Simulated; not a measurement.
# Sr2H2I2, a composed functional: a self-consistent calculation at fixed positions

Program: an electronic-structure code (development build), plane waves with its own PAW datasets. The cell is strained, with displaced atoms. It was generated, and needn't be a real material.

## Input

Lengths are in Å, energies in eV and positions fractional. Keys for the starting density, mixing and convergence are left out.

```yaml
crystal:
  lattice:
    - [4.545503, 0.095677, -0.164838]
    - [0.095677, 4.245517, 0.061928]
    - [-0.318664, 0.119718, 8.55296]
  atoms:
    - { symbol: Sr, position: [0.038161, 0.464014, 0.19513] }
    - { symbol: Sr, position: [0.491497, 0.029419, 0.804969] }
    - { symbol: H, position: [0.036614, 0.04254, 0.992477] }
    - { symbol: H, position: [0.508529, 0.468244, 0.000336] }
    - { symbol: I, position: [0.03713, 0.540352, 0.70273] }
    - { symbol: I, position: [0.49189, 0.001603, 0.297233] }
kpoints:
  mp_grid: { grid: [4, 4, 2], shift: [0.5, 0.5, 0.0] }
magnetization:
  spin_polarized: false
scf:
  occupations: { method: fermi_dirac }
  lower_state_search: "off"
hamiltonian:
  pseudopotentials: { kind: paw }
  xc: { exchange: r2scan, correlation: pbe }
basis:
  ecutwfc: 500
```

## Result

- Free energy: -22203.6057 eV per cell, -3700.6010 eV per atom (its zero depends on the PAW datasets)
- Energy extrapolated to zero smearing: -22203.6057 eV per cell
- Valence electrons: 56
- k-points at the start of the run: 16
- Spin: not polarised

Electrons near each atom are the smooth valence density's integral over a sphere (radii in Å: Sr 1.40, H 0.66, I 1.40). The spheres may overlap, only waves up to 11 Å⁻¹ are summed, and the values aren't ionic charges.

| Atom | Electrons |
|---|---|
| Sr 1 | 8.01 |
| Sr 2 | 8.00 |
| H 3 | 0.62 |
| H 4 | 0.62 |
| I 5 | 15.23 |
| I 6 | 15.23 |

Long-wave Fourier components of the smooth valence density, as its integral over the cell times exp(-iG·r), in electrons:

| h k l | d, Å | Re | Im |
|---|---|---|---|
| 0 0 1 | 8.533 | -1.18 | 0.06 |
| 1 0 0 | 4.533 | -0.55 | -5.91 |
| 0 0 2 | 4.266 | -29.1 | 0.09 |
| 0 1 0 | 4.241 | 0.45 | 0.05 |
| 1 0 -1 | 4.132 | -1.12 | -12.2 |
| 1 0 1 | 3.885 | 1.11 | 12.5 |
| 0 1 1 | 3.846 | -3.38 | -14.2 |
| 0 1 -1 | 3.752 | 3.12 | 9.84 |
| 1 0 -2 | 3.229 | 1.99 | 21.8 |
| 1 1 0 | 3.169 | -28.1 | 4.94 |
| 0 1 2 | 3.055 | 1.09 | 16.4 |
| 1 -1 0 | 3.029 | -27.4 | -0.03 |
| 1 1 -1 | 2.999 | 9.46 | -2.53 |
| 1 0 2 | 2.997 | -1.25 | -13.6 |

This state isn't known to be the ground state.
